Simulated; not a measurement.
# Zr2Mo4, r2SCAN: a self-consistent calculation at fixed positions

Program: an electronic-structure code (development build), plane waves with its own PAW datasets. The cell is strained, with displaced atoms. It was generated, and needn't be a real material.

## Input

Lengths are in Å, energies in eV and positions fractional. Keys for the starting density, mixing and convergence are left out.

```yaml
crystal:
  lattice:
    - [-0.013341, 3.6774, 3.629323]
    - [3.622103, 0.012299, 3.603683]
    - [3.662363, 3.69202, -0.027961]
  atoms:
    - { symbol: Zr, position: [0.016213, 0.94811, 0.0068] }
    - { symbol: Zr, position: [0.235937, 0.282699, 0.253775] }
    - { symbol: Mo, position: [0.607661, 0.618443, 0.642737] }
    - { symbol: Mo, position: [0.115044, 0.624828, 0.584145] }
    - { symbol: Mo, position: [0.622062, 0.693854, 0.112812] }
    - { symbol: Mo, position: [0.602582, 0.186187, 0.579559] }
kpoints:
  mp_grid: { grid: [4, 4, 4], shift: [0.5, 0.5, 0.0] }
magnetization:
  spin_polarized: false
scf:
  occupations: { method: gaussian, width: 0.0873 }
  lower_state_search: "off"
hamiltonian:
  pseudopotentials: { kind: paw }
  xc: r2scan
basis:
  ecutwfc: 500
```

## Result

- Free energy: -28258.1365 eV per cell, -4709.6894 eV per atom (its zero depends on the PAW datasets)
- Energy extrapolated to zero smearing: -28258.1287 eV per cell
- Valence electrons: 80
- k-points at the start of the run: 32
- Spin: not polarised

Electrons near each atom are the smooth valence density's integral over a sphere (radii in Å: Zr 1.40, Mo 1.40). The spheres may overlap, only waves up to 11 Å⁻¹ are summed, and the values aren't ionic charges.

| Atom | Electrons |
|---|---|
| Zr 1 | 10.32 |
| Zr 2 | 10.32 |
| Mo 3 | 13.26 |
| Mo 4 | 13.28 |
| Mo 5 | 13.21 |
| Mo 6 | 13.27 |

Long-wave Fourier components of the smooth valence density, as the integral over the cell of the density times exp(-iG·r), in electrons:

| h k l | d, Å | Re | Im |
|---|---|---|---|
| 0 0 1 | 4.250 | -8.48 | 2.83 |
| 1 0 0 | 4.227 | -6.96 | 3.86 |
| 1 1 1 | 4.206 | -4.55 | -3.99 |
| 0 1 0 | 4.187 | -8.20 | 8.90 |
| 1 0 1 | 3.679 | -0.03 | -1.22 |
| 0 1 1 | 3.648 | 5.81 | 3.39 |
| 1 1 0 | 3.630 | -0.84 | 3.05 |
| 1 1 2 | 2.600 | 8.51 | 7.67 |
| 1 0 -1 | 2.592 | 9.64 | 2.38 |
| 0 1 -1 | 2.585 | 11.3 | 7.42 |
| 2 1 1 | 2.583 | 9.78 | -4.09 |
| 1 -1 0 | 2.581 | 9.31 | -1.05 |
| 1 2 1 | 2.555 | 6.92 | -0.04 |
| 1 0 2 | 2.222 | 9.98 | 10.7 |

This state isn't known to be the ground state.
